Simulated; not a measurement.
# Rb4I12Pt2, a composed functional: a self-consistent calculation at fixed positions

Program: an electronic-structure code (development build), plane waves with its own PAW datasets. The cell is strained, with displaced atoms. It was generated, and needn't be a real material.

## Input

Lengths are in Å, energies in eV and positions fractional. Keys for the starting density, mixing and convergence are left out.

```yaml
crystal:
  lattice:
    - [-5.722537, -0.006831, 5.722494]
    - [5.832906, -0.030055, 5.832862]
    - [-0.023224, 11.33117, -0.036886]
  atoms:
    - { symbol: Rb, position: [0.967899, 0.547634, 0.22995] }
    - { symbol: Rb, position: [0.512036, 0.982912, 0.744945] }
    - { symbol: Rb, position: [0.017574, 0.507789, 0.739869] }
    - { symbol: Rb, position: [0.483699, 0.015516, 0.262661] }
    - { symbol: I, position: [0.220429, 0.213378, 0.993255] }
    - { symbol: I, position: [0.734205, 0.730257, 0.515592] }
    - { symbol: I, position: [0.259615, 0.232472, 0.495482] }
    - { symbol: I, position: [0.748564, 0.763921, 0.95919] }
    - { symbol: I, position: [0.257507, 0.736474, 0.467543] }
    - { symbol: I, position: [0.74324, 0.221898, 0.989397] }
    - { symbol: I, position: [0.226531, 0.7533, 0.992834] }
    - { symbol: I, position: [0.778183, 0.255243, 0.482151] }
    - { symbol: I, position: [0.955506, 0.068889, 0.259478] }
    - { symbol: I, position: [0.497604, 0.519097, 0.75299] }
    - { symbol: I, position: [0.000275, 0.019154, 0.774956] }
    - { symbol: I, position: [0.500082, 0.504486, 0.271114] }
    - { symbol: Pt, position: [0.978551, 0.009143, 0.007013] }
    - { symbol: Pt, position: [0.52583, 0.466708, 0.460821] }
kpoints:
  mp_grid: { grid: [3, 3, 2], shift: [0.0, 0.0, 0.0] }
magnetization:
  spin_polarized: false
scf:
  occupations: { method: fermi_dirac }
  lower_state_search: "off"
hamiltonian:
  pseudopotentials: { kind: paw }
  xc: { exchange: { slater: 0.53, rpw86: 0.47 }, correlation: lda }
basis:
  ecutwfc: 420
```

## Result

- Free energy: -127729.9997 eV per cell, -7096.1111 eV per atom (its zero depends on the PAW datasets)
- Energy extrapolated to zero smearing: -127729.8928 eV per cell
- Valence electrons: 276
- k-points at the start of the run: 10
- Spin: not polarised

Electrons near each atom are the smooth valence density's integral over a sphere (radii in Å: Rb 1.40, I 1.40, Pt 1.40). The spheres may overlap, only waves up to 11 Å⁻¹ are summed, and the values aren't ionic charges.

| Atom | Electrons |
|---|---|
| Rb 1 | 7.42 |
| Rb 2 | 7.42 |
| Rb 3 | 7.42 |
| Rb 4 | 7.42 |
| I 5 | 15.12 |
| I 6 | 15.05 |
| I 7 | 15.04 |
| I 8 | 15.08 |
| I 9 | 15.03 |
| I 10 | 15.10 |
| I 11 | 15.05 |
| I 12 | 15.07 |
| I 13 | 15.05 |
| I 14 | 15.04 |
| I 15 | 15.10 |
| I 16 | 15.48 |
| Pt 17 | 16.94 |
| Pt 18 | 17.14 |

Long-wave Fourier components of the smooth valence density, as the integral over the cell of the density times exp(-iG·r), in electrons:

| h k l | d, Å | Re | Im |
|---|---|---|---|
| 0 0 1 | 11.331 | -0.22 | -2.21 |
| 0 1 0 | 8.249 | 5.12 | -7.19 |
| 1 0 0 | 8.093 | 3.19 | 9.54 |
| 0 1 -1 | 6.692 | 52.7 | -1.40 |
| 0 1 1 | 6.646 | 32.9 | 7.59 |
| 1 0 -1 | 6.591 | 41.0 | -3.54 |
| 1 0 1 | 6.580 | 39.5 | 3.05 |
| 1 -1 0 | 5.777 | 57.4 | 9.30 |
| 1 1 0 | 5.777 | 61.6 | -8.60 |
| 0 0 2 | 5.665 | 56.7 | 32.9 |
| 1 1 -1 | 5.160 | 1.64 | 18.8 |
| 1 -1 1 | 5.155 | -0.09 | 12.8 |
| 1 -1 -1 | 5.138 | 1.94 | 0.40 |
| 1 1 1 | 5.133 | 2.34 | -5.41 |

This state isn't known to be the ground state.
